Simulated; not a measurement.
# F6Cr2K2, r2SCAN: a self-consistent calculation at fixed positions

Program: an electronic-structure code (development build), plane waves with its own PAW datasets. The cell matches entry 4124105 of the Crystallography Open Database, at 1.010 times its volume per atom.

## Input

Lengths are in Å, energies in eV and positions fractional. Keys for the starting density, mixing and convergence are left out.

```yaml
crystal:
  lattice:
    - [-3.03631777, 3.03631777, 4.02445677]
    - [3.03631777, -3.03631777, 4.02445677]
    - [3.03631777, 3.03631777, -4.02445677]
  atoms:
    - { symbol: F, position: [0.75, 0.25, 0.5] }
    - { symbol: F, position: [0.25, 0.75, 0.5] }
    - { symbol: Cr, position: [0.5, 0.0, 0.5] }
    - { symbol: Cr, position: [0.0, 0.5, 0.5] }
    - { symbol: K, position: [0.25, 0.25, 0.0] }
    - { symbol: K, position: [0.75, 0.75, 0.0] }
    - { symbol: F, position: [0.732, 0.232, 0.964] }
    - { symbol: F, position: [0.232, 0.268, 0.5] }
    - { symbol: F, position: [0.268, 0.768, 0.036] }
    - { symbol: F, position: [0.768, 0.732, 0.5] }
kpoints:
  mp_grid: { grid: [4, 4, 4], shift: [0.0, 0.0, 0.0] }
magnetization:
  spin_polarized: true
scf:
  occupations: { method: tetrahedron }
hamiltonian:
  pseudopotentials: { kind: paw }
  xc: r2scan
basis:
  ecutwfc: 500
```

## Result

- Free energy: -14720.2581 eV per cell, -1472.0258 eV per atom (its zero depends on the PAW datasets)
- Valence electrons: 88
- k-points at the start of the run: 36 (the crystal's symmetry wasn't imposed)
- Spin: collinear
- Total spin moment of the cell: about 8.0 μB

Electrons near each atom are the smooth valence density's integral over a sphere (radii in Å: F 0.96, Cr 1.40, K 1.40). The spheres may overlap, only waves up to 11 Å⁻¹ are summed, and the values aren't ionic charges. The spin moments are the program's own, from other spheres that don't overlap.

| Atom | Electrons | Spin moment, μB |
|---|---|---|
| F 1 | 6.77 | 0.03 |
| F 2 | 6.77 | 0.03 |
| Cr 3 | 13.39 | 3.14 |
| Cr 4 | 13.39 | 3.14 |
| K 5 | 7.80 | 0.00 |
| K 6 | 7.80 | 0.00 |
| F 7 | 6.74 | 0.03 |
| F 8 | 6.74 | 0.03 |
| F 9 | 6.74 | 0.03 |
| F 10 | 6.74 | 0.03 |

Long-wave Fourier components of the smooth valence density, as its integral over the cell times exp(-iG·r), in electrons:

| h k l | d, Å | Re | Im |
|---|---|---|---|
| 0 0 1 | 4.294 | -22.2 | 0.00 |
| 1 -1 0 | 4.294 | -22.2 | 0.00 |
| 1 1 -1 | 4.024 | 21.7 | 0.00 |
| 1 -1 1 | 3.036 | 18.4 | 0.00 |
| 1 -1 -1 | 3.036 | 18.4 | 0.00 |
| 0 2 -1 | 2.936 | -17.8 | 0.00 |
| 1 1 0 | 2.936 | -17.8 | 0.00 |
| 1 1 -2 | 2.936 | -17.8 | 0.00 |
| 2 0 -1 | 2.936 | -17.8 | 0.00 |
| 1 0 1 | 2.573 | -4.41 | 0.00 |
| 1 -2 1 | 2.573 | 4.41 | 0.00 |
| 0 1 1 | 2.573 | 4.41 | 0.00 |
| 0 1 -2 | 2.573 | -4.41 | 0.00 |
| 1 0 -2 | 2.573 | 4.41 | 0.00 |

This state isn't known to be the ground state.
